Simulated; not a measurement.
# Lu2V2O8, PBE +U: a self-consistent calculation at fixed positions

Program: an electronic-structure code (development build), plane waves with its own PAW datasets. The cell matches entry 9013525 of the Crystallography Open Database, at 0.966 times its volume per atom.

## Input

Lengths are in Å, energies in eV and positions fractional. Keys for the starting density, mixing and convergence are left out.

```yaml
crystal:
  lattice:
    - [-3.47925787, 3.47925787, 3.10367891]
    - [3.47925787, -3.47925787, 3.10367891]
    - [3.47925787, 3.47925787, -3.10367891]
  atoms:
    - { symbol: Lu, position: [0.875, 0.125, 0.75] }
    - { symbol: Lu, position: [0.125, 0.875, 0.25] }
    - { symbol: V, position: [0.625, 0.375, 0.25] }
    - { symbol: V, position: [0.375, 0.625, 0.75] }
    - { symbol: O, position: [0.6427, 0.2066, 0.4361] }
    - { symbol: O, position: [0.2066, 0.2705, 0.5639] }
    - { symbol: O, position: [0.2705, 0.2066, 0.0639] }
    - { symbol: O, position: [0.2066, 0.6427, 0.9361] }
    - { symbol: O, position: [0.3573, 0.7934, 0.5639] }
    - { symbol: O, position: [0.7934, 0.3573, 0.0639] }
    - { symbol: O, position: [0.7295, 0.7934, 0.9361] }
    - { symbol: O, position: [0.7934, 0.7295, 0.4361] }
kpoints:
  mp_grid: { grid: [4, 4, 4], shift: [0.5, 0.5, 0.5] }
magnetization:
  spin_polarized: false
scf:
  occupations: { method: fermi_dirac, width: 0.0174 }
hamiltonian:
  pseudopotentials: { kind: paw }
  xc: pbe
  hubbard:
    projectors: atomic
    sites: [{ species: V, l: d, u: 2.31, j: 0.78 }]
basis:
  ecutwfc: 420
```

## Result

- Free energy: -39840.9251 eV per cell, -3320.0771 eV per atom (its zero depends on the PAW datasets)
- Energy extrapolated to zero smearing: -39840.9251 eV per cell
- Valence electrons: 124
- k-points at the start of the run: 11
- Spin: not polarised

Electrons near each atom are the smooth valence density's integral over a sphere (radii in Å: Lu 1.40, V 1.40, O 0.95). The spheres may overlap, only waves up to 11 Å⁻¹ are summed, and the values aren't ionic charges.

| Atom | Electrons |
|---|---|
| Lu 1 | 22.95 |
| Lu 2 | 22.95 |
| V 3 | 15.56 |
| V 4 | 15.56 |
| O 5 | 5.80 |
| O 6 | 5.80 |
| O 7 | 5.80 |
| O 8 | 5.80 |
| O 9 | 5.80 |
| O 10 | 5.80 |
| O 11 | 5.80 |
| O 12 | 5.80 |

Eigenvalues of the Hubbard occupation matrices (for one spin):

- V 3 3d: 0.45 0.45 0.50 0.53 0.53
- V 4 3d: 0.45 0.45 0.50 0.53 0.53

Long-wave Fourier components of the smooth valence density, as its integral over the cell times exp(-iG·r), in electrons:

| h k l | d, Å | Re | Im |
|---|---|---|---|
| 0 1 0 | 4.632 | 12.4 | 0.00 |
| 0 1 -1 | 4.632 | -12.4 | 0.00 |
| 1 0 0 | 4.632 | 12.4 | 0.00 |
| 1 0 -1 | 4.632 | 12.4 | 0.00 |
| 1 -1 1 | 3.479 | -60.9 | 0.00 |
| 1 -1 -1 | 3.479 | 60.9 | 0.00 |
| 0 1 1 | 2.782 | 2.64 | 0.00 |
| 0 1 -2 | 2.782 | -2.64 | 0.00 |
| 1 0 1 | 2.782 | -2.64 | 0.00 |
| 1 0 -2 | 2.782 | -2.64 | 0.00 |
| 1 -2 0 | 2.782 | -2.64 | 0.00 |
| 1 -2 1 | 2.782 | -2.64 | 0.00 |
| 2 -1 0 | 2.782 | -2.64 | 0.00 |
| 2 -1 -1 | 2.782 | 2.64 | 0.00 |

This state isn't known to be the ground state.
